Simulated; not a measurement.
# DyLi2O8K3, PBE: a self-consistent calculation at fixed positions

Program: an electronic-structure code (development build), plane waves with its own PAW datasets. The cell is disordered. It was generated, and needn't be a real material.

## Input

Lengths are in Å, energies in eV and positions fractional. Keys for the starting density, mixing and convergence are left out.

```yaml
crystal:
  lattice:
    - [6.347961, 0.492245, -0.042748]
    - [0.210426, 6.061229, -0.526504]
    - [0.221104, 0.612025, 5.858044]
  atoms:
    - { symbol: Dy, position: [0.159135, 0.947552, 0.960951] }
    - { symbol: Li, position: [0.098541, 0.863853, 0.453977] }
    - { symbol: Li, position: [0.969512, 0.418457, 0.960585] }
    - { symbol: O, position: [0.803911, 0.764767, 0.909148] }
    - { symbol: O, position: [0.777924, 0.962641, 0.285654] }
    - { symbol: O, position: [0.331458, 0.612176, 0.600905] }
    - { symbol: O, position: [0.473662, 0.970533, 0.209545] }
    - { symbol: O, position: [0.310979, 0.548237, 0.892993] }
    - { symbol: O, position: [0.438221, 0.182987, 0.40954] }
    - { symbol: O, position: [0.710268, 0.802432, 0.524171] }
    - { symbol: O, position: [0.28398, 0.31375, 0.067499] }
    - { symbol: K, position: [0.629842, 0.164767, 0.794013] }
    - { symbol: K, position: [0.566017, 0.542569, 0.2302] }
    - { symbol: K, position: [0.050382, 0.37005, 0.458579] }
kpoints:
  mp_grid: { grid: [3, 3, 3], shift: [0.0, 0.5, 0.5] }
magnetization:
  spin_polarized: false
scf:
  occupations: { method: fermi_dirac }
  lower_state_search: "off"
hamiltonian:
  pseudopotentials: { kind: paw }
  xc: pbe
basis:
  ecutwfc: 420
```

## Result

- Free energy: -20148.9387 eV per cell, -1439.2099 eV per atom (its zero depends on the PAW datasets)
- Energy extrapolated to zero smearing: -20148.4338 eV per cell
- Valence electrons: 101
- k-points at the start of the run: 14
- Spin: not polarised

Electrons near each atom are the smooth valence density's integral over a sphere (radii in Å: Dy 1.40, Li 1.40, O 0.95, K 1.40). The spheres may overlap, only waves up to 11 Å⁻¹ are summed, and the values aren't ionic charges.

| Atom | Electrons |
|---|---|
| Dy 1 | 17.79 |
| Li 2 | 2.55 |
| Li 3 | 2.65 |
| O 4 | 5.38 |
| O 5 | 5.31 |
| O 6 | 5.40 |
| O 7 | 5.35 |
| O 8 | 5.40 |
| O 9 | 5.35 |
| O 10 | 5.29 |
| O 11 | 5.44 |
| K 12 | 7.89 |
| K 13 | 7.94 |
| K 14 | 7.90 |

Long-wave Fourier components of the smooth valence density, as its integral over the cell times exp(-iG·r), in electrons:

| h k l | d, Å | Re | Im |
|---|---|---|---|
| 1 0 0 | 6.323 | -6.73 | -11.8 |
| 0 1 0 | 6.049 | 11.0 | 4.91 |
| 0 0 1 | 5.889 | 12.1 | -3.55 |
| 1 1 0 | 4.636 | -1.47 | 7.35 |
| 1 0 1 | 4.391 | 8.94 | -5.40 |
| 0 1 1 | 4.250 | 6.16 | 1.27 |
| 1 0 -1 | 4.232 | 2.21 | -19.7 |
| 0 1 -1 | 4.189 | 13.8 | 5.03 |
| 1 -1 0 | 4.146 | 10.2 | -0.46 |
| 1 1 1 | 3.712 | 5.49 | 4.48 |
| 1 1 -1 | 3.577 | 16.9 | -14.9 |
| 1 -1 1 | 3.413 | 7.70 | -22.1 |
| 1 -1 -1 | 3.368 | 5.79 | -9.30 |
| 2 0 0 | 3.161 | -9.56 | -9.57 |

This state isn't known to be the ground state.
